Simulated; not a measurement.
# ZnHO6Sr2, a composed functional: a self-consistent calculation at fixed positions

Program: an electronic-structure code (development build), plane waves with its own PAW datasets. The cell is a known structure type with other elements put in, at an estimated volume. It was generated, and needn't be a real material.

## Input

Lengths are in Å, energies in eV and positions fractional. Keys for the starting density, mixing and convergence are left out.

```yaml
crystal:
  lattice:
    - [0.0, 3.93049, 3.93049]
    - [3.93049, 0.0, 3.93049]
    - [3.93049, 3.93049, 0.0]
  atoms:
    - { symbol: Zn, position: [0.5, 0.5, 0.5] }
    - { symbol: H, position: [0.0, 0.0, 0.0] }
    - { symbol: O, position: [0.725, 0.275, 0.275] }
    - { symbol: O, position: [0.275, 0.725, 0.275] }
    - { symbol: O, position: [0.275, 0.725, 0.725] }
    - { symbol: O, position: [0.725, 0.275, 0.725] }
    - { symbol: O, position: [0.275, 0.275, 0.725] }
    - { symbol: O, position: [0.725, 0.725, 0.275] }
    - { symbol: Sr, position: [0.25, 0.25, 0.25] }
    - { symbol: Sr, position: [0.75, 0.75, 0.75] }
kpoints:
  mp_grid: { grid: [4, 4, 4], shift: [0.0, 0.0, 0.0] }
magnetization:
  spin_polarized: false
scf:
  occupations: { method: fermi_dirac }
  lower_state_search: "off"
hamiltonian:
  pseudopotentials: { kind: paw }
  xc:
    exchange: { pbe: { weight: 1.0, kappa: 0.648, mu: 0.2168 } }
    correlation: pbe
basis:
  ecutwfc: 420
```

## Result

- Free energy: -13801.4713 eV per cell, -1380.1471 eV per atom (its zero depends on the PAW datasets)
- Energy extrapolated to zero smearing: -13801.3145 eV per cell
- Valence electrons: 69
- k-points at the start of the run: 8
- Spin: not polarised

Electrons near each atom are the smooth valence density's integral over a sphere (radii in Å: Zn 1.40, H 0.66, O 0.95, Sr 1.40). The spheres may overlap, only waves up to 11 Å⁻¹ are summed, and the values aren't ionic charges.

| Atom | Electrons |
|---|---|
| Zn 1 | 14.58 |
| H 2 | 0.32 |
| O 3 | 5.53 |
| O 4 | 5.53 |
| O 5 | 5.53 |
| O 6 | 5.53 |
| O 7 | 5.53 |
| O 8 | 5.53 |
| Sr 9 | 8.00 |
| Sr 10 | 8.00 |

Long-wave Fourier components of the smooth valence density, as its integral over the cell times exp(-iG·r), in electrons:

| h k l | d, Å | Re | Im |
|---|---|---|---|
| 0 1 0 | 4.538 | -14.1 | 0.00 |
| 1 0 0 | 4.538 | -14.1 | 0.00 |
| 1 1 1 | 4.538 | -14.1 | 0.00 |
| 0 0 1 | 4.538 | -14.1 | 0.00 |
| 1 1 0 | 3.930 | 8.42 | 0.00 |
| 0 1 1 | 3.930 | 8.42 | 0.00 |
| 1 0 1 | 3.930 | 8.42 | 0.00 |
| 1 2 1 | 2.779 | 9.05 | 0.00 |
| 1 -1 0 | 2.779 | 9.05 | 0.00 |
| 2 1 1 | 2.779 | 9.05 | 0.00 |
| 0 1 -1 | 2.779 | 9.05 | 0.00 |
| 1 0 -1 | 2.779 | 9.05 | 0.00 |
| 1 1 2 | 2.779 | 9.05 | 0.00 |
| 0 2 1 | 2.370 | -5.74 | 0.00 |

This state isn't known to be the ground state.
